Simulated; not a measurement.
# Cd2Ba4, LDA: a self-consistent calculation at fixed positions

Program: an electronic-structure code (development build), plane waves with its own PAW datasets. The cell is disordered. It was generated, and needn't be a real material.

## Input

Lengths are in Å, energies in eV and positions fractional. Keys for the starting density, mixing and convergence are left out.

```yaml
crystal:
  lattice:
    - [6.461087, 0.825321, -0.377921]
    - [-0.541701, 6.060291, 0.38429]
    - [0.549858, 1.151747, 7.203113]
  atoms:
    - { symbol: Cd, position: [0.837763, 0.010115, 0.83605] }
    - { symbol: Cd, position: [0.025974, 0.667413, 0.272197] }
    - { symbol: Ba, position: [0.340054, 0.965499, 0.937823] }
    - { symbol: Ba, position: [0.050792, 0.523891, 0.746778] }
    - { symbol: Ba, position: [0.623616, 0.400199, 0.136605] }
    - { symbol: Ba, position: [0.511609, 0.823164, 0.458989] }
kpoints:
  mp_grid: { grid: [3, 3, 3], shift: [0.0, 0.0, 0.5] }
magnetization:
  spin_polarized: false
scf:
  occupations: { method: fermi_dirac }
  lower_state_search: "off"
hamiltonian:
  pseudopotentials: { kind: paw }
  xc: lda
basis:
  ecutwfc: 420
```

## Result

- Free energy: -39353.3539 eV per cell, -6558.8923 eV per atom (its zero depends on the PAW datasets)
- Energy extrapolated to zero smearing: -39353.2249 eV per cell
- Valence electrons: 80
- k-points at the start of the run: 14
- Spin: not polarised

Electrons near each atom are the smooth valence density's integral over a sphere (radii in Å: Cd 1.40, Ba 1.40). The spheres may overlap, only waves up to 11 Å⁻¹ are summed, and the values aren't ionic charges.

| Atom | Electrons |
|---|---|
| Cd 1 | 18.74 |
| Cd 2 | 18.71 |
| Ba 3 | 7.41 |
| Ba 4 | 7.37 |
| Ba 5 | 7.36 |
| Ba 6 | 7.35 |

Long-wave Fourier components of the smooth valence density, as its integral over the cell times exp(-iG·r), in electrons:

| h k l | d, Å | Re | Im |
|---|---|---|---|
| 0 0 1 | 7.146 | 11.7 | 0.52 |
| 1 0 0 | 6.518 | 17.7 | 9.66 |
| 0 1 0 | 5.956 | 6.28 | 19.3 |
| 0 1 1 | 5.139 | 22.7 | 13.0 |
| 1 0 1 | 4.891 | -5.78 | 6.01 |
| 1 0 -1 | 4.743 | 9.90 | 4.99 |
| 1 1 0 | 4.457 | -0.51 | 20.2 |
| 1 -1 0 | 4.339 | -13.2 | -1.54 |
| 0 1 -1 | 4.164 | -3.12 | -29.1 |
| 1 1 1 | 4.128 | 11.3 | 8.71 |
| 1 -1 -1 | 3.950 | 30.2 | -11.8 |
| 0 0 2 | 3.573 | -19.5 | 18.0 |
| 1 1 -1 | 3.510 | 7.21 | -1.65 |
| 1 -1 1 | 3.507 | -20.1 | 8.38 |

This state isn't known to be the ground state.
